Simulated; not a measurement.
# Sn4Lu4Ag4, r2SCAN: a self-consistent calculation at fixed positions

Program: an electronic-structure code (development build), plane waves with its own PAW datasets. The cell is strained, with displaced atoms. It was generated, and needn't be a real material.

## Input

Lengths are in Å, energies in eV and positions fractional. Keys for the starting density, mixing and convergence are left out.

```yaml
crystal:
  lattice:
    - [6.932345, 3.989731, -0.016995]
    - [-2.29305, 3.95902, 0.041733]
    - [-0.045816, 0.048737, 7.360089]
  atoms:
    - { symbol: Sn, position: [0.185055, 0.422963, 0.24573] }
    - { symbol: Sn, position: [0.637419, 0.069822, 0.252819] }
    - { symbol: Sn, position: [0.316808, 0.968954, 0.778155] }
    - { symbol: Sn, position: [0.800343, 0.506904, 0.783137] }
    - { symbol: Lu, position: [0.99953, 0.025968, 0.012627] }
    - { symbol: Lu, position: [0.493474, 0.512311, 0.939699] }
    - { symbol: Lu, position: [0.021024, 0.031101, 0.45781] }
    - { symbol: Lu, position: [0.500174, 0.531996, 0.468832] }
    - { symbol: Ag, position: [0.186316, 0.451512, 0.754847] }
    - { symbol: Ag, position: [0.611266, 0.077359, 0.690471] }
    - { symbol: Ag, position: [0.333709, 0.934366, 0.207464] }
    - { symbol: Ag, position: [0.818697, 0.436523, 0.211904] }
kpoints:
  mp_grid: { grid: [3, 4, 3], shift: [0.0, 0.0, 0.0] }
magnetization:
  spin_polarized: false
scf:
  occupations: { method: fermi_dirac }
  lower_state_search: "off"
hamiltonian:
  pseudopotentials: { kind: paw }
  xc: r2scan
basis:
  ecutwfc: 500
```

## Result

- Free energy: -113546.0197 eV per cell, -9462.1683 eV per atom (its zero depends on the PAW datasets)
- Energy extrapolated to zero smearing: -113545.9700 eV per cell
- Valence electrons: 232
- k-points at the start of the run: 19
- Spin: not polarised

Electrons near each atom are the smooth valence density's integral over a sphere (radii in Å: Sn 1.40, Lu 1.40, Ag 1.40). The spheres may overlap, only waves up to 11 Å⁻¹ are summed, and the values aren't ionic charges.

| Atom | Electrons |
|---|---|
| Sn 1 | 12.61 |
| Sn 2 | 12.72 |
| Sn 3 | 12.72 |
| Sn 4 | 12.44 |
| Lu 5 | 22.83 |
| Lu 6 | 23.00 |
| Lu 7 | 22.78 |
| Lu 8 | 22.86 |
| Ag 9 | 18.34 |
| Ag 10 | 18.37 |
| Ag 11 | 18.42 |
| Ag 12 | 18.44 |

Long-wave Fourier components of the smooth valence density, as the integral over the cell of the density times exp(-iG·r), in electrons:

| h k l | d, Å | Re | Im |
|---|---|---|---|
| 1 0 0 | 7.998 | -12.9 | -9.64 |
| 0 0 1 | 7.359 | 7.43 | -4.36 |
| 1 0 -1 | 5.427 | 2.95 | 10.8 |
| 1 0 1 | 5.404 | 9.99 | -16.1 |
| 0 1 0 | 4.575 | -1.49 | -20.7 |
| 2 0 0 | 3.999 | 29.8 | -8.49 |
| 1 -1 0 | 3.976 | 21.9 | 6.21 |
| 1 1 0 | 3.966 | 43.2 | -22.0 |
| 0 1 1 | 3.917 | -5.48 | -11.1 |
| 0 1 -1 | 3.854 | -2.90 | 13.2 |
| 0 0 2 | 3.680 | -20.3 | 11.4 |
| 1 -1 -1 | 3.524 | 1.87 | -11.6 |
| 2 0 -1 | 3.520 | -22.7 | 19.7 |
| 1 1 1 | 3.511 | -19.0 | -19.3 |

This state isn't known to be the ground state.
